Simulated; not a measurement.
# Se6Ge2N2, a composed functional: a self-consistent calculation at fixed positions

Program: an electronic-structure code (development build), plane waves with its own PAW datasets. The cell is a known structure type with other elements put in, then strained and with its atoms displaced. It was generated, and needn't be a real material.

## Input

Lengths are in Å, energies in eV and positions fractional. Keys for the starting density, mixing and convergence are left out.

```yaml
crystal:
  lattice:
    - [6.446419, -0.00287, 0.004057]
    - [-0.00287, 6.427568, -0.008748]
    - [0.003028, -0.00653, 4.793284]
  atoms:
    - { symbol: Se, position: [0.190783, 0.696868, 0.066136] }
    - { symbol: Se, position: [0.697843, 0.793319, 0.934819] }
    - { symbol: Se, position: [0.793084, 0.291971, 0.068039] }
    - { symbol: Se, position: [0.27824, 0.189464, 0.939385] }
    - { symbol: Ge, position: [0.016232, 0.491207, 0.54488] }
    - { symbol: Ge, position: [0.486596, 0.009584, 0.465139] }
    - { symbol: Se, position: [0.982866, 0.999263, 0.508881] }
    - { symbol: Se, position: [0.48559, 0.491171, 0.473774] }
    - { symbol: "N", position: [0.985115, 0.98231, 0.994178] }
    - { symbol: "N", position: [0.496614, 0.502751, 0.995347] }
kpoints:
  mp_grid: { grid: [3, 3, 4], shift: [0.5, 0.0, 0.5] }
magnetization:
  spin_polarized: false
scf:
  occupations: { method: fermi_dirac }
  lower_state_search: "off"
hamiltonian:
  pseudopotentials: { kind: paw }
  xc: { exchange: { pbe: 0.79, rpbe: 0.21 }, correlation: pbe }
basis:
  ecutwfc: 420
```

## Result

- Free energy: -42174.3285 eV per cell, -4217.4329 eV per atom (its zero depends on the PAW datasets)
- Energy extrapolated to zero smearing: -42174.2366 eV per cell
- Valence electrons: 134
- k-points at the start of the run: 18
- Spin: not polarised

Electrons near each atom are the smooth valence density's integral over a sphere (radii in Å: Se 1.40, Ge 1.40, N 1.02). The spheres may overlap, only waves up to 11 Å⁻¹ are summed, and the values aren't ionic charges.

| Atom | Electrons |
|---|---|
| Se 1 | 14.77 |
| Se 2 | 14.78 |
| Se 3 | 14.73 |
| Se 4 | 14.74 |
| Ge 5 | 12.35 |
| Ge 6 | 12.32 |
| Se 7 | 14.73 |
| Se 8 | 14.72 |
| N 9 | 4.52 |
| N 10 | 4.47 |

Long-wave Fourier components of the smooth valence density, as its integral over the cell times exp(-iG·r), in electrons:

| h k l | d, Å | Re | Im |
|---|---|---|---|
| 1 0 0 | 6.446 | 1.84 | -1.84 |
| 0 1 0 | 6.428 | 0.73 | -1.40 |
| 0 0 1 | 4.793 | 8.48 | -1.12 |
| 1 -1 0 | 4.554 | 7.47 | 2.10 |
| 1 1 0 | 4.550 | 6.59 | 2.95 |
| 1 0 1 | 3.849 | 1.47 | 4.20 |
| 0 1 -1 | 3.848 | 1.12 | -0.97 |
| 1 0 -1 | 3.844 | 1.48 | -0.77 |
| 0 1 1 | 3.837 | -0.50 | 5.76 |
| 1 -1 1 | 3.306 | -1.04 | 13.5 |
| 1 1 -1 | 3.301 | -1.98 | 14.3 |
| 1 1 1 | 3.298 | 1.40 | -21.6 |
| 1 -1 -1 | 3.297 | 1.41 | -16.8 |
| 2 0 0 | 3.223 | 10.8 | 0.07 |

This state isn't known to be the ground state.
